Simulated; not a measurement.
# Sr2Ho2Zn2Te6, PBE: a self-consistent calculation at fixed positions

Program: an electronic-structure code (development build), plane waves with its own PAW datasets. The cell is a known structure type with other elements put in, at an estimated volume. It was generated, and needn't be a real material.

## Input

Lengths are in Å, energies in eV and positions fractional. Keys for the starting density, mixing and convergence are left out.

```yaml
crystal:
  lattice:
    - [4.235202, 0.0, 0.0]
    - [2.117601, -8.091316, 0.0]
    - [0.0, 0.0, -11.209093]
  atoms:
    - { symbol: Sr, position: [0.74448, 0.51104, 0.75] }
    - { symbol: Sr, position: [0.25552, 0.48896, 0.25] }
    - { symbol: Ho, position: [0.0, 0.0, 0.0] }
    - { symbol: Ho, position: [0.0, 0.0, 0.5] }
    - { symbol: Zn, position: [0.46034, 0.07932, 0.75] }
    - { symbol: Zn, position: [0.53966, 0.92068, 0.25] }
    - { symbol: Te, position: [0.3776, 0.2448, 0.94405] }
    - { symbol: Te, position: [0.6224, 0.7552, 0.44405] }
    - { symbol: Te, position: [0.6224, 0.7552, 0.05595] }
    - { symbol: Te, position: [0.3776, 0.2448, 0.55595] }
    - { symbol: Te, position: [0.05887, 0.88226, 0.75] }
    - { symbol: Te, position: [0.94113, 0.11774, 0.25] }
kpoints:
  mp_grid: { grid: [5, 3, 2], shift: [0.5, 0.0, 0.0] }
magnetization:
  spin_polarized: false
scf:
  occupations: { method: fermi_dirac }
  lower_state_search: "off"
hamiltonian:
  pseudopotentials: { kind: paw }
  xc: pbe
basis:
  ecutwfc: 420
```

## Result

- Free energy: -78252.6366 eV per cell, -6521.0531 eV per atom (its zero depends on the PAW datasets)
- Energy extrapolated to zero smearing: -78251.9171 eV per cell
- Valence electrons: 182
- k-points at the start of the run: 16
- Spin: not polarised

Electrons near each atom are the smooth valence density's integral over a sphere (radii in Å: Sr 1.40, Ho 1.40, Zn 1.40, Te 1.40). The spheres may overlap, only waves up to 11 Å⁻¹ are summed, and the values aren't ionic charges.

| Atom | Electrons |
|---|---|
| Sr 1 | 7.90 |
| Sr 2 | 7.90 |
| Ho 3 | 19.10 |
| Ho 4 | 19.10 |
| Zn 5 | 11.38 |
| Zn 6 | 11.38 |
| Te 7 | 14.26 |
| Te 8 | 14.26 |
| Te 9 | 14.26 |
| Te 10 | 14.26 |
| Te 11 | 14.30 |
| Te 12 | 14.30 |

Long-wave Fourier components of the smooth valence density, as its integral over the cell times exp(-iG·r), in electrons:

| h k l | d, Å | Re | Im |
|---|---|---|---|
| 0 1 0 | 8.091 | 65.3 | 0.00 |
| 0 1 1 | 6.561 | 9.84 | 0.00 |
| 0 1 -1 | 6.561 | -9.84 | 0.00 |
| 0 0 2 | 5.604 | 14.4 | 0.00 |
| 0 1 2 | 4.607 | 12.2 | 0.00 |
| 0 1 -2 | 4.607 | 12.2 | 0.00 |
| 1 0 0 | 4.097 | 1.31 | 0.00 |
| 1 1 0 | 4.097 | 1.30 | 0.00 |
| 0 2 0 | 4.046 | 9.84 | 0.00 |
| 1 0 1 | 3.848 | 12.3 | 0.00 |
| 1 0 -1 | 3.848 | -12.3 | 0.00 |
| 1 1 1 | 3.848 | -12.3 | 0.00 |
| 1 1 -1 | 3.848 | 12.3 | 0.00 |
| 0 2 1 | 3.805 | -4.23 | 0.00 |

This state isn't known to be the ground state.
